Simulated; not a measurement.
# CaHg, ωPBEh with spin-orbit coupling: a self-consistent calculation at fixed positions

Program: an electronic-structure code (development build), plane waves with its own PAW datasets. The cell is a known structure type with other elements put in, then strained and with its atoms displaced. It was generated, and needn't be a real material.

## Input

Lengths are in Å, energies in eV and positions fractional. Keys for the starting density, mixing and convergence are left out.

```yaml
crystal:
  lattice:
    - [3.706669, -0.04931, -0.02932]
    - [-0.04931, 3.716506, -0.005654]
    - [-0.02932, -0.005654, 3.67458]
  atoms:
    - { symbol: Ca, position: [0.453738, 0.636506, 0.516633] }
    - { symbol: Hg, position: [0.012539, 0.950746, 0.91258] }
kpoints:
  mp_grid: { grid: [3, 3, 3], shift: [0, 0, 0] }
magnetization:
  noncollinear: true
  spin_orbit: true
scf:
  occupations: { method: fermi_dirac }
hamiltonian:
  pseudopotentials: { kind: paw_fr }
  xc: wpbeh
basis:
  ecutwfc: 420
```

## Result

The hybrid ran on the mesh above. Its free energy and density were then corrected to a 5×5×5 mesh, by adding the change that a PBE run showed between the two meshes.

- Free energy: -15638.3874 eV per cell, -7819.1937 eV per atom (its zero depends on the PAW datasets)
- Valence electrons: 30
- k-points at the start of the run: 14
- Spin: spinor wavefunctions, with every site's spin moment under 0.01 μB

Electrons near each atom are the smooth valence density's integral over a sphere (radii in Å: Ca 1.40, Hg 1.40). The spheres may overlap, only waves up to 11 Å⁻¹ are summed, and the values aren't ionic charges.

| Atom | Electrons |
|---|---|
| Ca 1 | 8.62 |
| Hg 2 | 18.77 |

Long-wave Fourier components of the smooth valence density, as its integral over the cell times exp(-iG·r), in electrons:

| h k l | d, Å | Re | Im |
|---|---|---|---|
| 0 1 0 | 3.716 | 9.61 | 9.44 |
| 1 0 0 | 3.705 | 8.28 | -3.03 |
| 0 0 1 | 3.674 | 5.90 | 8.28 |
| 1 -1 0 | 2.659 | 12.3 | 0.32 |
| 1 0 -1 | 2.630 | 13.4 | -4.58 |
| 0 1 -1 | 2.617 | 14.2 | -5.99 |
| 0 1 1 | 2.608 | 9.88 | 4.25 |
| 1 1 0 | 2.589 | 14.7 | -0.14 |
| 1 0 1 | 2.588 | 14.4 | 5.82 |
| 1 -1 -1 | 2.163 | 3.74 | -10.8 |
| 1 -1 1 | 2.145 | 6.39 | -2.11 |
| 1 1 -1 | 2.130 | 4.46 | -0.87 |
| 1 1 1 | 2.103 | 2.79 | 8.27 |
| 0 2 0 | 1.858 | 5.05 | 0.84 |

This state isn't known to be the ground state.
